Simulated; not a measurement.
# La2Cu2O2P2, r2SCAN: a self-consistent calculation at fixed positions

Program: an electronic-structure code (development build), plane waves with its own PAW datasets. The cell is a known structure type with other elements put in, at an estimated volume. It was generated, and needn't be a real material.

## Input

Lengths are in Å, energies in eV and positions fractional. Keys for the starting density, mixing and convergence are left out.

```yaml
crystal:
  lattice:
    - [4.11041832, 0.0, 0.0]
    - [0.0, 4.11041832, 0.0]
    - [0.0, 0.0, 8.2287614]
  atoms:
    - { symbol: La, position: [0.25, 0.25, 0.1531] }
    - { symbol: La, position: [0.75, 0.75, 0.8469] }
    - { symbol: Cu, position: [0.75, 0.25, 0.5] }
    - { symbol: Cu, position: [0.25, 0.75, 0.5] }
    - { symbol: O, position: [0.75, 0.25, 0.0] }
    - { symbol: O, position: [0.25, 0.75, 0.0] }
    - { symbol: P, position: [0.25, 0.25, 0.626] }
    - { symbol: P, position: [0.75, 0.75, 0.374] }
kpoints:
  mp_grid: { grid: [5, 5, 3], shift: [0.0, 0.0, 0.0] }
magnetization:
  spin_polarized: false
scf:
  occupations: { method: fermi_dirac }
  lower_state_search: "off"
hamiltonian:
  pseudopotentials: { kind: paw }
  xc: r2scan
basis:
  ecutwfc: 500
```

## Result

- Free energy: -28457.6094 eV per cell, -3557.2012 eV per atom (its zero depends on the PAW datasets)
- Energy extrapolated to zero smearing: -28457.5535 eV per cell
- Valence electrons: 82
- k-points at the start of the run: 12
- Spin: not polarised

Electrons near each atom are the smooth valence density's integral over a sphere (radii in Å: La 1.40, Cu 1.40, O 0.95, P 1.39). The spheres may overlap, only waves up to 11 Å⁻¹ are summed, and the values aren't ionic charges.

| Atom | Electrons |
|---|---|
| La 1 | 8.20 |
| La 2 | 8.20 |
| Cu 3 | 18.89 |
| Cu 4 | 18.89 |
| O 5 | 5.73 |
| O 6 | 5.73 |
| P 7 | 4.65 |
| P 8 | 4.65 |

Long-wave Fourier components of the smooth valence density, as its integral over the cell times exp(-iG·r), in electrons:

| h k l | d, Å | Re | Im |
|---|---|---|---|
| 0 0 1 | 8.229 | -20.2 | 0.00 |
| 0 0 2 | 4.114 | 38.9 | 0.00 |
| 0 1 1 | 3.677 | -5.11 | 0.00 |
| 0 1 -1 | 3.677 | 5.11 | 0.00 |
| 1 0 1 | 3.677 | -5.11 | 0.00 |
| 1 0 -1 | 3.677 | 5.11 | 0.00 |
| 0 1 2 | 2.908 | -10.5 | 0.00 |
| 0 1 -2 | 2.908 | 10.5 | 0.00 |
| 1 0 2 | 2.908 | -10.5 | 0.00 |
| 1 0 -2 | 2.908 | 10.5 | 0.00 |
| 1 1 0 | 2.906 | 26.8 | 0.00 |
| 1 -1 0 | 2.906 | -26.8 | 0.00 |
| 0 0 3 | 2.743 | -23.7 | 0.00 |
| 1 1 1 | 2.741 | -21.2 | 0.00 |

This state isn't known to be the ground state.
